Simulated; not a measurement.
# TaPtN2, r2SCAN: a self-consistent calculation at fixed positions

Program: an electronic-structure code (development build), plane waves with its own PAW datasets. The cell is a known structure type with other elements put in, at an estimated volume. It was generated, and needn't be a real material.

## Input

Lengths are in Å, energies in eV and positions fractional. Keys for the starting density, mixing and convergence are left out.

```yaml
crystal:
  lattice:
    - [3.171491, 0.0, 0.0]
    - [-1.585746, 2.746596, 0.0]
    - [0.0, -1.831061, 5.878454]
  atoms:
    - { symbol: Ta, position: [0.5, 0.0, 0.5] }
    - { symbol: Pt, position: [0.0, 0.0, 0.0] }
    - { symbol: "N", position: [0.119, 0.238, 0.357] }
    - { symbol: "N", position: [0.881, 0.762, 0.643] }
kpoints:
  mp_grid: { grid: [7, 7, 3], shift: [0.0, 0.0, 0.5] }
magnetization:
  spin_polarized: false
scf:
  occupations: { method: fermi_dirac, width: 0.0103 }
  lower_state_search: "off"
hamiltonian:
  pseudopotentials: { kind: paw }
  xc: r2scan
basis:
  ecutwfc: 500
```

## Result

- Free energy: -23252.0636 eV per cell, -5813.0159 eV per atom (its zero depends on the PAW datasets)
- Energy extrapolated to zero smearing: -23252.0635 eV per cell
- Valence electrons: 41
- k-points at the start of the run: 44
- Spin: not polarised

Electrons near each atom are the smooth valence density's integral over a sphere (radii in Å: Ta 1.40, Pt 1.40, N 1.02). The spheres may overlap, only waves up to 11 Å⁻¹ are summed, and the values aren't ionic charges.

| Atom | Electrons |
|---|---|
| Ta 1 | 12.03 |
| Pt 2 | 16.84 |
| N 3 | 5.26 |
| N 4 | 5.26 |

Long-wave Fourier components of the smooth valence density, as its integral over the cell times exp(-iG·r), in electrons:

| h k l | d, Å | Re | Im |
|---|---|---|---|
| 0 0 1 | 5.878 | -0.56 | 0.00 |
| 0 0 2 | 2.939 | 15.6 | 0.00 |
| 1 0 0 | 2.714 | 8.74 | 0.00 |
| 1 -1 0 | 2.714 | 8.74 | 0.00 |
| 0 1 -1 | 2.714 | 8.74 | 0.00 |
| 1 0 -1 | 2.622 | 15.3 | 0.00 |
| 1 -1 1 | 2.622 | 15.3 | 0.00 |
| 0 1 0 | 2.622 | 15.3 | 0.00 |
| 1 0 1 | 2.331 | 7.40 | 0.00 |
| 1 -1 -1 | 2.331 | 7.40 | 0.00 |
| 0 1 -2 | 2.331 | 7.40 | 0.00 |
| 1 0 -2 | 2.167 | -0.81 | 0.00 |
| 1 -1 2 | 2.167 | -0.81 | 0.00 |
| 0 1 1 | 2.167 | -0.81 | 0.00 |

This state isn't known to be the ground state.
